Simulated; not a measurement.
# H4Se4NbRu, PBE: a self-consistent calculation at fixed positions

Program: an electronic-structure code (development build), plane waves with its own PAW datasets. The cell is a stack of two films. It was generated, and needn't be a real material.

## Input

Lengths are in Å, energies in eV and positions fractional. Keys for the starting density, mixing and convergence are left out.

```yaml
crystal:
  lattice:
    - [5.141178, 0.005746, -0.005852]
    - [0.003411, 3.035555, 0.060828]
    - [-0.011288, 0.197661, 9.661587]
  atoms:
    - { symbol: H, position: [0.590401, 0.886776, 0.288726] }
    - { symbol: H, position: [0.612019, 0.882449, 0.676983] }
    - { symbol: H, position: [0.717117, 0.417721, 0.104372] }
    - { symbol: H, position: [0.708891, 0.349951, 0.486546] }
    - { symbol: Se, position: [0.389399, 0.842071, 0.078441] }
    - { symbol: Se, position: [0.363775, 0.891748, 0.46571] }
    - { symbol: Se, position: [0.979197, 0.410264, 0.283637] }
    - { symbol: Se, position: [0.94726, 0.398843, 0.659432] }
    - { symbol: Nb, position: [0.456728, 0.450562, 0.873724] }
    - { symbol: Ru, position: [0.945719, 0.910998, 0.862845] }
kpoints:
  mp_grid: { grid: [4, 6, 2], shift: [0.5, 0.5, 0.0] }
magnetization:
  spin_polarized: false
scf:
  occupations: { method: fermi_dirac }
  lower_state_search: "off"
hamiltonian:
  pseudopotentials: { kind: paw }
  xc: pbe
basis:
  ecutwfc: 420
```

## Result

- Free energy: -32364.6072 eV per cell, -3236.4607 eV per atom (its zero depends on the PAW datasets)
- Energy extrapolated to zero smearing: -32364.5103 eV per cell
- Valence electrons: 97
- k-points at the start of the run: 24
- Spin: not polarised

Electrons near each atom are the smooth valence density's integral over a sphere (radii in Å: H 0.66, Se 1.40, Nb 1.40, Ru 1.40). The spheres may overlap, only waves up to 11 Å⁻¹ are summed, and the values aren't ionic charges.

| Atom | Electrons |
|---|---|
| H 1 | 0.48 |
| H 2 | 0.52 |
| H 3 | 0.49 |
| H 4 | 0.48 |
| Se 5 | 15.10 |
| Se 6 | 14.67 |
| Se 7 | 14.67 |
| Se 8 | 15.01 |
| Nb 9 | 11.28 |
| Ru 10 | 15.03 |

Long-wave Fourier components of the smooth valence density, as its integral over the cell times exp(-iG·r), in electrons:

| h k l | d, Å | Re | Im |
|---|---|---|---|
| 0 0 1 | 9.656 | 4.58 | 6.76 |
| 1 0 0 | 5.141 | 8.09 | -8.58 |
| 0 0 2 | 4.828 | -0.58 | 9.41 |
| 1 0 -1 | 4.543 | 0.84 | -7.04 |
| 1 0 1 | 4.534 | -17.1 | 7.17 |
| 1 0 -2 | 3.523 | -27.9 | -17.5 |
| 1 0 2 | 3.515 | -29.0 | -13.8 |
| 0 0 3 | 3.219 | -3.82 | 2.63 |
| 0 1 0 | 3.034 | -1.69 | 6.85 |
| 0 1 1 | 2.928 | 6.74 | 6.88 |
| 0 1 -1 | 2.861 | 1.26 | 8.50 |
| 1 0 -3 | 2.731 | 28.8 | -13.2 |
| 1 0 3 | 2.725 | 4.02 | 29.1 |
| 0 1 2 | 2.617 | 17.0 | 20.1 |

This state isn't known to be the ground state.
